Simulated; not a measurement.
# AlF, a composed functional: a self-consistent calculation at fixed positions

Program: an electronic-structure code (development build), plane waves with its own PAW datasets. The cell is a known structure type with other elements put in, at an estimated volume. It was generated, and needn't be a real material.

## Input

Lengths are in Å, energies in eV and positions fractional. Keys for the starting density, mixing and convergence are left out.

```yaml
crystal:
  lattice:
    - [0.0, 2.166227, 2.166227]
    - [2.166227, 0.0, 2.166227]
    - [2.166227, 2.166227, 0.0]
  atoms:
    - { symbol: Al, position: [0.0, 0.0, 0.0] }
    - { symbol: F, position: [0.5, 0.5, 0.5] }
kpoints:
  mp_grid: { grid: [7, 7, 7], shift: [0.0, 0.0, 0.0] }
magnetization:
  spin_polarized: false
scf:
  occupations: { method: fermi_dirac }
  lower_state_search: "off"
hamiltonian:
  pseudopotentials: { kind: paw }
  xc: { exchange: { pbe: 0.69, slater: 0.31 }, correlation: pbe }
basis:
  ecutwfc: 420
```

## Result

- Free energy: -1324.4518 eV per cell, -662.2259 eV per atom (its zero depends on the PAW datasets)
- Energy extrapolated to zero smearing: -1324.4463 eV per cell
- Valence electrons: 10
- k-points at the start of the run: 20
- Spin: not polarised

Electrons near each atom are the smooth valence density's integral over a sphere (radii in Å: Al 1.40, F 0.96). The spheres may overlap, only waves up to 11 Å⁻¹ are summed, and the values aren't ionic charges.

| Atom | Electrons |
|---|---|
| Al 1 | 2.41 |
| F 2 | 6.77 |

Long-wave Fourier components of the smooth valence density, as the integral over the cell of the density times exp(-iG·r), in electrons:

| h k l | d, Å | Re | Im |
|---|---|---|---|
| 0 0 1 | 2.501 | -4.63 | 0.00 |
| 0 1 0 | 2.501 | -4.63 | 0.00 |
| 1 0 0 | 2.501 | -4.63 | 0.00 |
| 1 1 1 | 2.501 | -4.63 | 0.00 |
| 0 1 1 | 2.166 | 4.24 | 0.00 |
| 1 0 1 | 2.166 | 4.24 | 0.00 |
| 1 1 0 | 2.166 | 4.24 | 0.00 |
| 0 1 -1 | 1.532 | 2.64 | 0.00 |
| 1 0 -1 | 1.532 | 2.64 | 0.00 |
| 1 1 2 | 1.532 | 2.64 | 0.00 |
| 1 2 1 | 1.532 | 2.64 | 0.00 |
| 1 -1 0 | 1.532 | 2.64 | 0.00 |
| 2 1 1 | 1.532 | 2.64 | 0.00 |
| 0 1 2 | 1.306 | -2.11 | 0.00 |

This state isn't known to be the ground state.
